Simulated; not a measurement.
# Hg2Cs4Se4, PBE: a self-consistent calculation at fixed positions

Program: an electronic-structure code (development build), plane waves with its own PAW datasets. The cell is strained, with displaced atoms. It was generated, and needn't be a real material.

## Input

Lengths are in Å, energies in eV and positions fractional. Keys for the starting density, mixing and convergence are left out.

```yaml
crystal:
  lattice:
    - [8.03306, -0.008556, 0.009975]
    - [-0.010799, 10.139904, 0.011387]
    - [0.005742, 0.005193, 4.631136]
  atoms:
    - { symbol: Hg, position: [0.501824, 0.477619, 0.003338] }
    - { symbol: Hg, position: [0.990702, 0.993862, 0.007257] }
    - { symbol: Cs, position: [0.394196, 0.83127, 0.524904] }
    - { symbol: Cs, position: [0.607694, 0.180041, 0.520937] }
    - { symbol: Cs, position: [0.897056, 0.66623, 0.500965] }
    - { symbol: Cs, position: [0.102677, 0.333823, 0.466583] }
    - { symbol: Se, position: [0.222494, 0.604995, 0.004195] }
    - { symbol: Se, position: [0.781291, 0.407332, 0.018536] }
    - { symbol: Se, position: [0.728464, 0.911407, 0.963419] }
    - { symbol: Se, position: [0.270061, 0.08891, 0.99719] }
kpoints:
  mp_grid: { grid: [3, 2, 4], shift: [0.5, 0.0, 0.5] }
magnetization:
  spin_polarized: false
scf:
  occupations: { method: fermi_dirac }
  lower_state_search: "off"
hamiltonian:
  pseudopotentials: { kind: paw }
  xc: pbe
basis:
  ecutwfc: 420
```

## Result

- Free energy: -72194.3870 eV per cell, -7219.4387 eV per atom (its zero depends on the PAW datasets)
- Energy extrapolated to zero smearing: -72194.3870 eV per cell
- Valence electrons: 140
- k-points at the start of the run: 12
- Spin: not polarised

Electrons near each atom are the smooth valence density's integral over a sphere (radii in Å: Hg 1.40, Cs 1.40, Se 1.40). The spheres may overlap, only waves up to 11 Å⁻¹ are summed, and the values aren't ionic charges.

| Atom | Electrons |
|---|---|
| Hg 1 | 18.65 |
| Hg 2 | 18.79 |
| Cs 3 | 6.70 |
| Cs 4 | 6.71 |
| Cs 5 | 6.70 |
| Cs 6 | 6.71 |
| Se 7 | 14.96 |
| Se 8 | 15.11 |
| Se 9 | 15.19 |
| Se 10 | 15.04 |

Long-wave Fourier components of the smooth valence density, as its integral over the cell times exp(-iG·r), in electrons:

| h k l | d, Å | Re | Im |
|---|---|---|---|
| 0 1 0 | 10.140 | 0.59 | -1.23 |
| 1 0 0 | 8.033 | 1.82 | 1.23 |
| 1 -1 0 | 6.303 | 15.4 | -3.17 |
| 1 1 0 | 6.290 | 19.0 | 3.17 |
| 0 2 0 | 5.070 | 41.3 | 5.62 |
| 0 0 1 | 4.631 | 64.4 | 0.77 |
| 1 -2 0 | 4.292 | 39.0 | 6.02 |
| 1 2 0 | 4.283 | -36.5 | -0.86 |
| 0 1 1 | 4.216 | -1.79 | 4.18 |
| 0 1 -1 | 4.209 | 4.37 | -5.87 |
| 2 0 0 | 4.016 | -14.3 | 1.76 |
| 1 0 1 | 4.016 | -0.83 | -2.47 |
| 1 0 -1 | 4.008 | 3.23 | 3.37 |
| 2 -1 0 | 3.737 | 4.59 | 3.67 |

This state isn't known to be the ground state.
